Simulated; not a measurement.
# SnGeSc3, PBE: a self-consistent calculation at fixed positions

Program: an electronic-structure code (development build), plane waves with its own PAW datasets. The cell is a known structure type with other elements put in, then strained and with its atoms displaced. It was generated, and needn't be a real material.

## Input

Lengths are in Å, energies in eV and positions fractional. Keys for the starting density, mixing and convergence are left out.

```yaml
crystal:
  lattice:
    - [4.663599, 0.094047, 0.060498]
    - [0.094047, 4.88309, 0.20743]
    - [0.060498, 0.20743, 4.715549]
  atoms:
    - { symbol: Sn, position: [0.96183, 0.976127, 0.975887] }
    - { symbol: Ge, position: [0.502687, 0.478112, 0.496454] }
    - { symbol: Sc, position: [0.995054, 0.451684, 0.486383] }
    - { symbol: Sc, position: [0.52098, 0.926915, 0.476452] }
    - { symbol: Sc, position: [0.473945, 0.48453, 0.033247] }
kpoints:
  mp_grid: { grid: [4, 4, 4], shift: [0.0, 0.0, 0.5] }
magnetization:
  spin_polarized: false
scf:
  occupations: { method: methfessel_paxton, width: 0.0462 }
  lower_state_search: "off"
hamiltonian:
  pseudopotentials: { kind: paw }
  xc: pbe
basis:
  ecutwfc: 420
```

## Result

- Free energy: -16726.5066 eV per cell, -3345.3013 eV per atom (its zero depends on the PAW datasets)
- Energy extrapolated to zero smearing: -16726.5067 eV per cell
- Valence electrons: 61
- k-points at the start of the run: 32
- Spin: not polarised

Electrons near each atom are the smooth valence density's integral over a sphere (radii in Å: Sn 1.40, Ge 1.40, Sc 1.40). The spheres may overlap, only waves up to 11 Å⁻¹ are summed, and the values aren't ionic charges.

| Atom | Electrons |
|---|---|
| Sn 1 | 12.23 |
| Ge 2 | 14.08 |
| Sc 3 | 9.83 |
| Sc 4 | 9.80 |
| Sc 5 | 9.86 |

Long-wave Fourier components of the smooth valence density, as its integral over the cell times exp(-iG·r), in electrons:

| h k l | d, Å | Re | Im |
|---|---|---|---|
| 0 1 0 | 4.867 | -10.0 | 0.44 |
| 0 0 1 | 4.702 | -9.66 | -2.38 |
| 1 0 0 | 4.660 | -9.57 | 2.81 |
| 0 1 1 | 3.536 | 13.1 | 3.93 |
| 1 1 0 | 3.431 | 12.4 | 1.94 |
| 1 0 1 | 3.349 | 11.9 | 3.13 |
| 1 -1 0 | 3.304 | 13.7 | 5.34 |
| 1 0 -1 | 3.272 | 12.5 | -3.66 |
| 0 1 -1 | 3.245 | 12.7 | -1.52 |
| 1 1 1 | 2.880 | 14.4 | 8.28 |
| 1 -1 -1 | 2.758 | 13.9 | -3.26 |
| 1 1 -1 | 2.675 | 14.2 | 5.89 |
| 1 -1 1 | 2.652 | 14.3 | -1.41 |
| 0 2 0 | 2.433 | 27.0 | 12.2 |

This state isn't known to be the ground state.
